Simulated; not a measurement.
# CaTe, a composed functional: a self-consistent calculation at fixed positions

Program: an electronic-structure code (development build), plane waves with its own PAW datasets. The cell is a known structure type with other elements put in, at an estimated volume. It was generated, and needn't be a real material.

## Input

Lengths are in Å, energies in eV and positions fractional. Keys for the starting density, mixing and convergence are left out.

```yaml
crystal:
  lattice:
    - [0.0, 3.057857, 3.057857]
    - [3.057857, 0.0, 3.057857]
    - [3.057857, 3.057857, 0.0]
  atoms:
    - { symbol: Ca, position: [0.0, 0.0, 0.0] }
    - { symbol: Te, position: [0.5, 0.5, 0.5] }
kpoints:
  mp_grid: { grid: [5, 5, 5], shift: [0.0, 0.0, 0.0] }
magnetization:
  spin_polarized: false
scf:
  occupations: { method: methfessel_paxton, width: 0.026 }
  lower_state_search: "off"
hamiltonian:
  pseudopotentials: { kind: paw }
  xc:
    exchange: { pbe: { weight: 1.0, kappa: 0.501, mu: 0.1158 } }
    correlation: { pbe: { weight: 1.0, beta: 0.0837 } }
basis:
  ecutwfc: 420
```

## Result

- Free energy: -8662.4384 eV per cell, -4331.2192 eV per atom (its zero depends on the PAW datasets)
- Energy extrapolated to zero smearing: -8662.4384 eV per cell
- Valence electrons: 26
- k-points at the start of the run: 10
- Spin: not polarised

Electrons near each atom are the smooth valence density's integral over a sphere (radii in Å: Ca 1.40, Te 1.40). The spheres may overlap, only waves up to 11 Å⁻¹ are summed, and the values aren't ionic charges.

| Atom | Electrons |
|---|---|
| Ca 1 | 8.50 |
| Te 2 | 14.28 |

Long-wave Fourier components of the smooth valence density, as its integral over the cell times exp(-iG·r), in electrons:

| h k l | d, Å | Re | Im |
|---|---|---|---|
| 0 0 1 | 3.531 | -4.42 | 0.00 |
| 0 1 0 | 3.531 | -4.42 | 0.00 |
| 1 0 0 | 3.531 | -4.42 | 0.00 |
| 1 1 1 | 3.531 | -4.42 | 0.00 |
| 0 1 1 | 3.058 | 15.2 | 0.00 |
| 1 0 1 | 3.058 | 15.2 | 0.00 |
| 1 1 0 | 3.058 | 15.2 | 0.00 |
| 0 1 -1 | 2.162 | 10.6 | 0.00 |
| 1 0 -1 | 2.162 | 10.6 | 0.00 |
| 1 1 2 | 2.162 | 10.6 | 0.00 |
| 1 -1 0 | 2.162 | 10.6 | 0.00 |
| 1 2 1 | 2.162 | 10.6 | 0.00 |
| 2 1 1 | 2.162 | 10.6 | 0.00 |
| 1 1 -1 | 1.844 | -2.13 | 0.00 |

This state isn't known to be the ground state.
